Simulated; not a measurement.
# Pt2Ni4S8, a composed functional: a self-consistent calculation at fixed positions

Program: an electronic-structure code (development build), plane waves with its own PAW datasets. The cell is a known structure type with other elements put in, at an estimated volume. It was generated, and needn't be a real material.

## Input

Lengths are in Å, energies in eV and positions fractional. Keys for the starting density, mixing and convergence are left out.

```yaml
crystal:
  lattice:
    - [0.0, 4.82871, 4.82871]
    - [4.82871, 0.0, 4.82871]
    - [4.82871, 4.82871, 0.0]
  atoms:
    - { symbol: Pt, position: [0.125, 0.125, 0.125] }
    - { symbol: Pt, position: [0.875, 0.875, 0.875] }
    - { symbol: Ni, position: [0.5, 0.5, 0.5] }
    - { symbol: Ni, position: [0.0, 0.5, 0.5] }
    - { symbol: Ni, position: [0.5, 0.5, 0.0] }
    - { symbol: Ni, position: [0.5, 0.0, 0.5] }
    - { symbol: S, position: [0.263, 0.263, 0.263] }
    - { symbol: S, position: [0.289, 0.737, 0.737] }
    - { symbol: S, position: [0.263, 0.263, 0.711] }
    - { symbol: S, position: [0.737, 0.289, 0.737] }
    - { symbol: S, position: [0.711, 0.263, 0.263] }
    - { symbol: S, position: [0.737, 0.737, 0.737] }
    - { symbol: S, position: [0.263, 0.711, 0.263] }
    - { symbol: S, position: [0.737, 0.737, 0.289] }
kpoints:
  mp_grid: { grid: [3, 3, 3], shift: [0.0, 0.0, 0.0] }
magnetization:
  spin_polarized: false
scf:
  occupations: { method: fermi_dirac }
  lower_state_search: "off"
hamiltonian:
  pseudopotentials: { kind: paw }
  xc:
    exchange: { pbe: { weight: 1.0, kappa: 0.74, mu: 0.1895 } }
    correlation: lyp
basis:
  ecutwfc: 420
```

## Result

- Free energy: -55407.3832 eV per cell, -3957.6702 eV per atom (its zero depends on the PAW datasets)
- Energy extrapolated to zero smearing: -55407.2597 eV per cell
- Valence electrons: 156
- k-points at the start of the run: 4
- Spin: not polarised

Electrons near each atom are the smooth valence density's integral over a sphere (radii in Å: Pt 1.40, Ni 1.38, S 1.32). The spheres may overlap, only waves up to 11 Å⁻¹ are summed, and the values aren't ionic charges.

| Atom | Electrons |
|---|---|
| Pt 1 | 17.13 |
| Pt 2 | 17.13 |
| Ni 3 | 18.06 |
| Ni 4 | 18.06 |
| Ni 5 | 18.06 |
| Ni 6 | 18.06 |
| S 7 | 5.49 |
| S 8 | 5.49 |
| S 9 | 5.49 |
| S 10 | 5.49 |
| S 11 | 5.49 |
| S 12 | 5.49 |
| S 13 | 5.49 |
| S 14 | 5.49 |

Long-wave Fourier components of the smooth valence density, as its integral over the cell times exp(-iG·r), in electrons:

| h k l | d, Å | Re | Im |
|---|---|---|---|
| 0 0 1 | 5.576 | -15.6 | 0.00 |
| 0 1 0 | 5.576 | -15.6 | 0.00 |
| 1 0 0 | 5.576 | -15.6 | 0.00 |
| 1 1 1 | 5.576 | 15.6 | 0.00 |
| 0 1 -1 | 3.414 | 24.6 | 0.00 |
| 1 0 -1 | 3.414 | 24.6 | 0.00 |
| 1 1 2 | 3.414 | -24.6 | 0.00 |
| 1 2 1 | 3.414 | -24.6 | 0.00 |
| 1 -1 0 | 3.414 | 24.6 | 0.00 |
| 2 1 1 | 3.414 | -24.6 | 0.00 |
| 0 1 2 | 2.912 | -40.8 | 0.00 |
| 0 2 1 | 2.912 | -40.8 | 0.00 |
| 1 0 2 | 2.912 | -40.8 | 0.00 |
| 1 1 -1 | 2.912 | 40.8 | 0.00 |

This state isn't known to be the ground state.
